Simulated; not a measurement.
# NbTm, r2SCANh: a self-consistent calculation at fixed positions

Program: an electronic-structure code (development build), plane waves with its own PAW datasets. The cell is a known structure type with other elements put in, at an estimated volume. It was generated, and needn't be a real material.

## Input

Lengths are in Å, energies in eV and positions fractional. Keys for the starting density, mixing and convergence are left out.

```yaml
crystal:
  lattice:
    - [0.0, 2.701884, 2.701884]
    - [2.701884, 0.0, 2.701884]
    - [2.701884, 2.701884, 0.0]
  atoms:
    - { symbol: Nb, position: [0.0, 0.0, 0.0] }
    - { symbol: Tm, position: [0.5, 0.5, 0.5] }
kpoints:
  mp_grid: { grid: [4, 4, 4], shift: [0, 0, 0] }
magnetization:
  spin_polarized: false
scf:
  occupations: { method: fermi_dirac }
hamiltonian:
  pseudopotentials: { kind: paw }
  xc: r2scanh
basis:
  ecutwfc: 500
```

## Result

The hybrid ran on the mesh above. Its free energy and density were then corrected to a 6×6×6 mesh, by adding the change that an r2SCAN run showed between the two meshes.

- Free energy: -17478.8175 eV per cell, -8739.4087 eV per atom (its zero depends on the PAW datasets)
- Valence electrons: 36
- Spin: not polarised

Electrons near each atom are the smooth valence density's integral over a sphere (radii in Å: Nb 1.40, Tm 1.40). The spheres may overlap, only waves up to 11 Å⁻¹ are summed, and the values aren't ionic charges.

| Atom | Electrons |
|---|---|
| Nb 1 | 11.68 |
| Tm 2 | 21.48 |

Long-wave Fourier components of the smooth valence density, as its integral over the cell times exp(-iG·r), in electrons:

| h k l | d, Å | Re | Im |
|---|---|---|---|
| 0 0 1 | 3.120 | -9.04 | 0.00 |
| 0 1 0 | 3.120 | -9.04 | 0.00 |
| 1 0 0 | 3.120 | -9.04 | 0.00 |
| 1 1 1 | 3.120 | -9.04 | 0.00 |
| 0 1 1 | 2.702 | 20.7 | 0.00 |
| 1 0 1 | 2.702 | 20.7 | 0.00 |
| 1 1 0 | 2.702 | 20.7 | 0.00 |
| 0 1 -1 | 1.911 | 14.5 | 0.00 |
| 1 0 -1 | 1.911 | 14.5 | 0.00 |
| 1 1 2 | 1.911 | 14.5 | 0.00 |
| 1 2 1 | 1.911 | 14.5 | 0.00 |
| 1 -1 0 | 1.911 | 14.5 | 0.00 |
| 2 1 1 | 1.911 | 14.5 | 0.00 |
| 0 1 2 | 1.629 | -6.79 | 0.00 |

A later search on this cell and these settings reached a state 40 meV per atom lower, so the state above isn't the ground state.
